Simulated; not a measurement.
# Ca2Se2, r2SCAN: a self-consistent calculation at fixed positions

Program: an electronic-structure code (development build), plane waves with its own PAW datasets. The cell is a crystal's, with a point defect. It was generated, and needn't be a real material.

## Input

Lengths are in Å, energies in eV and positions fractional. Keys for the starting density, mixing and convergence are left out.

```yaml
crystal:
  lattice:
    - [-2.958763, 0.017289, 2.926948]
    - [3.01275, -0.006804, 2.980935]
    - [-0.024093, 5.891053, 0.010485]
  atoms:
    - { symbol: Ca, position: [0.034266, 0.050697, 0.023205] }
    - { symbol: Se, position: [0.49169, 0.588153, 0.477968] }
    - { symbol: Ca, position: [0.014023, 0.998354, 0.46976] }
    - { symbol: Se, position: [0.546021, 0.515005, 0.010421] }
kpoints:
  mp_grid: { grid: [4, 4, 3], shift: [0.5, 0.0, 0.5] }
magnetization:
  spin_polarized: false
scf:
  occupations: { method: fermi_dirac }
hamiltonian:
  pseudopotentials: { kind: paw }
  xc: r2scan
basis:
  ecutwfc: 500
```

## Result

- Free energy: -14602.8758 eV per cell, -3650.7190 eV per atom (its zero depends on the PAW datasets)
- Energy extrapolated to zero smearing: -14602.8347 eV per cell
- Valence electrons: 52
- k-points at the start of the run: 24
- Spin: not polarised

Electrons near each atom are the smooth valence density's integral over a sphere (radii in Å: Ca 1.40, Se 1.40). The spheres may overlap, only waves up to 11 Å⁻¹ are summed, and the values aren't ionic charges.

| Atom | Electrons |
|---|---|
| Ca 1 | 8.54 |
| Se 2 | 15.09 |
| Ca 3 | 8.60 |
| Se 4 | 15.06 |

Long-wave Fourier components of the smooth valence density, as its integral over the cell times exp(-iG·r), in electrons:

| h k l | d, Å | Re | Im |
|---|---|---|---|
| 0 0 1 | 5.891 | 0.16 | -5.59 |
| 0 1 0 | 4.238 | -10.3 | 6.00 |
| 1 0 0 | 4.162 | -11.6 | 0.91 |
| 0 1 -1 | 3.445 | -2.76 | -7.28 |
| 0 1 1 | 3.435 | -1.42 | -7.01 |
| 1 0 1 | 3.412 | 0.17 | 3.57 |
| 1 0 -1 | 3.386 | 0.48 | 2.90 |
| 1 -1 0 | 2.985 | 30.6 | 4.09 |
| 1 1 0 | 2.954 | 29.8 | -12.5 |
| 0 0 2 | 2.945 | 31.7 | 2.02 |
| 1 -1 1 | 2.672 | 2.35 | -10.1 |
| 1 -1 -1 | 2.654 | 1.04 | -3.10 |
| 1 1 1 | 2.644 | -1.44 | -4.51 |
| 1 1 -1 | 2.636 | 1.27 | 2.30 |

This state isn't known to be the ground state.
